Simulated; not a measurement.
# Sn8Co8Er8, PBE: a self-consistent calculation at fixed positions

Program: an electronic-structure code (development build), plane waves with its own PAW datasets. The cell is strained, with displaced atoms. It was generated, and needn't be a real material.

## Input

Lengths are in Å, energies in eV and positions fractional. Keys for the starting density, mixing and convergence are left out.

```yaml
crystal:
  lattice:
    - [7.137811, -0.118185, 0.111071]
    - [-0.149636, 9.015184, -0.115598]
    - [0.116451, -0.095723, 7.494102]
  atoms:
    - { symbol: Sn, position: [0.751704, 0.142059, 0.616686] }
    - { symbol: Sn, position: [0.765924, 0.631356, 0.632237] }
    - { symbol: Sn, position: [0.753851, 0.375089, 0.107573] }
    - { symbol: Sn, position: [0.738515, 0.87298, 0.138726] }
    - { symbol: Sn, position: [0.262483, 0.147636, 0.88504] }
    - { symbol: Sn, position: [0.246899, 0.621614, 0.866488] }
    - { symbol: Sn, position: [0.230448, 0.374449, 0.354384] }
    - { symbol: Sn, position: [0.237058, 0.895471, 0.388696] }
    - { symbol: Co, position: [0.159902, 0.124812, 0.547743] }
    - { symbol: Co, position: [0.153484, 0.623527, 0.559847] }
    - { symbol: Co, position: [0.374336, 0.361956, 0.058555] }
    - { symbol: Co, position: [0.35207, 0.867804, 0.061524] }
    - { symbol: Co, position: [0.644887, 0.122109, 0.930453] }
    - { symbol: Co, position: [0.620167, 0.605464, 0.946431] }
    - { symbol: Co, position: [0.85169, 0.374025, 0.455293] }
    - { symbol: Co, position: [0.854883, 0.877491, 0.457315] }
    - { symbol: Er, position: [0.99861, 0.122673, 0.189637] }
    - { symbol: Er, position: [0.023458, 0.6173, 0.160215] }
    - { symbol: Er, position: [0.498682, 0.377652, 0.678229] }
    - { symbol: Er, position: [0.473767, 0.855271, 0.673263] }
    - { symbol: Er, position: [0.517638, 0.134331, 0.325355] }
    - { symbol: Er, position: [0.541683, 0.624783, 0.32805] }
    - { symbol: Er, position: [0.992675, 0.386326, 0.831996] }
    - { symbol: Er, position: [0.974508, 0.874018, 0.820557] }
kpoints:
  mp_grid: { grid: [3, 2, 3], shift: [0.0, 0.5, 0.5] }
magnetization:
  spin_polarized: false
scf:
  occupations: { method: fermi_dirac }
  lower_state_search: "off"
hamiltonian:
  pseudopotentials: { kind: paw }
  xc: pbe
basis:
  ecutwfc: 420
```

## Result

- Free energy: -185894.5885 eV per cell, -7745.6079 eV per atom (its zero depends on the PAW datasets)
- Energy extrapolated to zero smearing: -185892.1959 eV per cell
- Valence electrons: 424
- k-points at the start of the run: 9
- Spin: not polarised

Electrons near each atom are the smooth valence density's integral over a sphere (radii in Å: Sn 1.40, Co 1.39, Er 1.40). The spheres may overlap, only waves up to 11 Å⁻¹ are summed, and the values aren't ionic charges.

| Atom | Electrons |
|---|---|
| Sn 1 | 12.57 |
| Sn 2 | 12.57 |
| Sn 3 | 12.59 |
| Sn 4 | 12.47 |
| Sn 5 | 12.49 |
| Sn 6 | 12.63 |
| Sn 7 | 12.49 |
| Sn 8 | 12.55 |
| Co 9 | 16.57 |
| Co 10 | 16.54 |
| Co 11 | 16.69 |
| Co 12 | 16.40 |
| Co 13 | 16.50 |
| Co 14 | 16.52 |
| Co 15 | 16.56 |
| Co 16 | 16.56 |
| Er 17 | 20.13 |
| Er 18 | 20.14 |
| Er 19 | 20.11 |
| Er 20 | 20.12 |
| Er 21 | 20.13 |
| Er 22 | 20.09 |
| Er 23 | 20.22 |
| Er 24 | 20.07 |

Long-wave Fourier components of the smooth valence density, as its integral over the cell times exp(-iG·r), in electrons:

| h k l | d, Å | Re | Im |
|---|---|---|---|
| 0 1 0 | 9.009 | -6.42 | -3.46 |
| 0 0 1 | 7.490 | -0.99 | 2.32 |
| 1 0 0 | 7.132 | -2.10 | 3.66 |
| 0 1 -1 | 5.831 | -2.65 | 3.94 |
| 0 1 1 | 5.690 | -13.6 | -8.32 |
| 1 -1 0 | 5.683 | -0.30 | -3.25 |
| 1 1 0 | 5.506 | 3.13 | 0.30 |
| 1 0 1 | 5.245 | -5.94 | -3.24 |
| 1 0 -1 | 5.088 | -7.69 | -0.75 |
| 1 -1 1 | 4.617 | -0.96 | -3.77 |
| 0 2 0 | 4.505 | -3.61 | 0.03 |
| 1 1 1 | 4.454 | -5.76 | 10.1 |
| 1 -1 -1 | 4.443 | -5.05 | 6.17 |
| 1 1 -1 | 4.418 | 2.77 | 2.27 |

This state isn't known to be the ground state.
